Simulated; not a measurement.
# Fe4Cr4P4, a composed functional: a self-consistent calculation at fixed positions

Program: an electronic-structure code (development build), plane waves with its own PAW datasets. The cell is strained, with displaced atoms. It was generated, and needn't be a real material.

## Input

Lengths are in Å, energies in eV and positions fractional. Keys for the starting density, mixing and convergence are left out.

```yaml
crystal:
  lattice:
    - [5.905995, 0.01802, -0.017262]
    - [0.011026, 3.605971, -0.005649]
    - [-0.019703, -0.010538, 6.670861]
  atoms:
    - { symbol: Fe, position: [0.12771, 0.218034, 0.563132] }
    - { symbol: Fe, position: [0.372871, 0.718907, 0.057286] }
    - { symbol: Fe, position: [0.655592, 0.257257, 0.948351] }
    - { symbol: Fe, position: [0.870682, 0.767813, 0.429925] }
    - { symbol: Cr, position: [0.046981, 0.255688, 0.172957] }
    - { symbol: Cr, position: [0.466435, 0.746223, 0.671808] }
    - { symbol: Cr, position: [0.535848, 0.272028, 0.333767] }
    - { symbol: Cr, position: [0.977657, 0.774062, 0.84774] }
    - { symbol: P, position: [0.789703, 0.212279, 0.610914] }
    - { symbol: P, position: [0.739688, 0.778113, 0.120096] }
    - { symbol: P, position: [0.26287, 0.253599, 0.900865] }
    - { symbol: P, position: [0.239258, 0.737913, 0.392139] }
kpoints:
  mp_grid: { grid: [3, 5, 3], shift: [0.0, 0.5, 0.5] }
magnetization:
  spin_polarized: false
scf:
  occupations: { method: fermi_dirac }
  lower_state_search: "off"
hamiltonian:
  pseudopotentials: { kind: paw }
  xc: { exchange: r2scan, correlation: pbesol }
basis:
  ecutwfc: 500
```

## Result

- Free energy: -34552.3869 eV per cell, -2879.3656 eV per atom (its zero depends on the PAW datasets)
- Energy extrapolated to zero smearing: -34552.1666 eV per cell
- Valence electrons: 140
- k-points at the start of the run: 23
- Spin: not polarised

Electrons near each atom are the smooth valence density's integral over a sphere (radii in Å: Fe 1.40, Cr 1.40, P 1.39). The spheres may overlap, only waves up to 11 Å⁻¹ are summed, and the values aren't ionic charges.

| Atom | Electrons |
|---|---|
| Fe 1 | 16.74 |
| Fe 2 | 16.66 |
| Fe 3 | 16.49 |
| Fe 4 | 16.74 |
| Cr 5 | 13.65 |
| Cr 6 | 13.42 |
| Cr 7 | 13.50 |
| Cr 8 | 13.59 |
| P 9 | 5.67 |
| P 10 | 5.60 |
| P 11 | 5.53 |
| P 12 | 5.47 |

Long-wave Fourier components of the smooth valence density, as its integral over the cell times exp(-iG·r), in electrons:

| h k l | d, Å | Re | Im |
|---|---|---|---|
| 0 0 1 | 6.671 | 1.70 | -2.10 |
| 1 0 0 | 5.906 | 2.45 | -0.06 |
| 1 0 -1 | 4.435 | -13.0 | 0.43 |
| 1 0 1 | 4.409 | -10.8 | 1.00 |
| 0 1 0 | 3.606 | 1.23 | -0.05 |
| 0 0 2 | 3.335 | 17.5 | 1.46 |
| 0 1 -1 | 3.176 | 6.23 | -2.89 |
| 0 1 1 | 3.168 | -15.5 | 4.37 |
| 1 1 0 | 3.086 | 8.37 | -0.14 |
| 1 -1 0 | 3.069 | 6.02 | 3.18 |
| 2 0 0 | 2.953 | 21.3 | -1.37 |
| 1 0 -2 | 2.912 | 24.5 | -0.95 |
| 1 0 2 | 2.897 | -22.6 | 4.02 |
| 1 1 -1 | 2.807 | 17.7 | -0.50 |

This state isn't known to be the ground state.
